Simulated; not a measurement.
# P8Co4, a composed functional: a self-consistent calculation at fixed positions

Program: an electronic-structure code (development build), plane waves with its own PAW datasets. The cell is a slab in vacuum. It was generated, and needn't be a real material.

## Input

Lengths are in Å, energies in eV and positions fractional. Keys for the starting density, mixing and convergence are left out.

```yaml
crystal:
  lattice:
    - [5.467035, 0.0, 0.0]
    - [-0.066005, -5.677022, 0.0]
    - [0.0, 0.0, 15.818839]
  atoms:
    - { symbol: P, position: [0.109335, 0.368572, 0.046221] }
    - { symbol: P, position: [0.133139, 0.863158, 0.148292] }
    - { symbol: P, position: [0.646773, 0.60874, 0.141282] }
    - { symbol: P, position: [0.637743, 0.118928, 0.038672] }
    - { symbol: Co, position: [0.264532, 0.004683, 0.015687] }
    - { symbol: Co, position: [0.990375, 0.505114, 0.166454] }
    - { symbol: Co, position: [0.501056, 0.993359, 0.166384] }
    - { symbol: Co, position: [0.769884, 0.490351, 0.021866] }
    - { symbol: P, position: [0.961456, 0.596257, 0.310362] }
    - { symbol: P, position: [0.87329, 0.135312, 0.194825] }
    - { symbol: P, position: [0.369013, 0.354151, 0.203218] }
    - { symbol: P, position: [0.46472, 0.865668, 0.306205] }
kpoints:
  mp_grid: { grid: [4, 3, 1], shift: [0.0, 0.0, 0.0] }
magnetization:
  spin_polarized: false
scf:
  occupations: { method: fermi_dirac, width: 0.1281 }
  lower_state_search: "off"
hamiltonian:
  pseudopotentials: { kind: paw }
  xc: { exchange: slater, correlation: pbe }
basis:
  ecutwfc: 420
```

## Result

- Free energy: -25814.3425 eV per cell, -2151.1952 eV per atom (its zero depends on the PAW datasets)
- Energy extrapolated to zero smearing: -25814.0795 eV per cell
- Valence electrons: 108
- k-points at the start of the run: 7
- Spin: not polarised

Electrons near each atom are the smooth valence density's integral over a sphere (radii in Å: P 1.39, Co 1.39). The spheres may overlap, only waves up to 11 Å⁻¹ are summed, and the values aren't ionic charges.

| Atom | Electrons |
|---|---|
| P 1 | 4.83 |
| P 2 | 4.83 |
| P 3 | 5.09 |
| P 4 | 4.56 |
| Co 5 | 16.61 |
| Co 6 | 17.88 |
| Co 7 | 17.51 |
| Co 8 | 17.07 |
| P 9 | 3.89 |
| P 10 | 4.60 |
| P 11 | 4.45 |
| P 12 | 3.87 |

Long-wave Fourier components of the smooth valence density, as its integral over the cell times exp(-iG·r), in electrons:

| h k l | d, Å | Re | Im |
|---|---|---|---|
| 0 0 1 | 15.819 | 64.9 | -61.3 |
| 0 0 2 | 7.909 | 7.36 | -47.8 |
| 0 1 0 | 5.677 | -0.65 | -1.31 |
| 1 0 0 | 5.467 | 1.21 | 1.67 |
| 0 1 1 | 5.343 | 2.93 | -4.78 |
| 0 1 -1 | 5.343 | -2.18 | -7.40 |
| 0 0 3 | 5.273 | -3.11 | -11.6 |
| 1 0 1 | 5.167 | 2.48 | 0.61 |
| 1 0 -1 | 5.167 | -0.52 | 1.69 |
| 0 1 2 | 4.612 | -2.25 | -5.17 |
| 0 1 -2 | 4.612 | 3.76 | -7.07 |
| 1 0 2 | 4.497 | 2.94 | -0.87 |
| 1 0 -2 | 4.497 | -1.62 | 0.80 |
| 1 -1 0 | 3.961 | -33.7 | -26.8 |

This state isn't known to be the ground state.
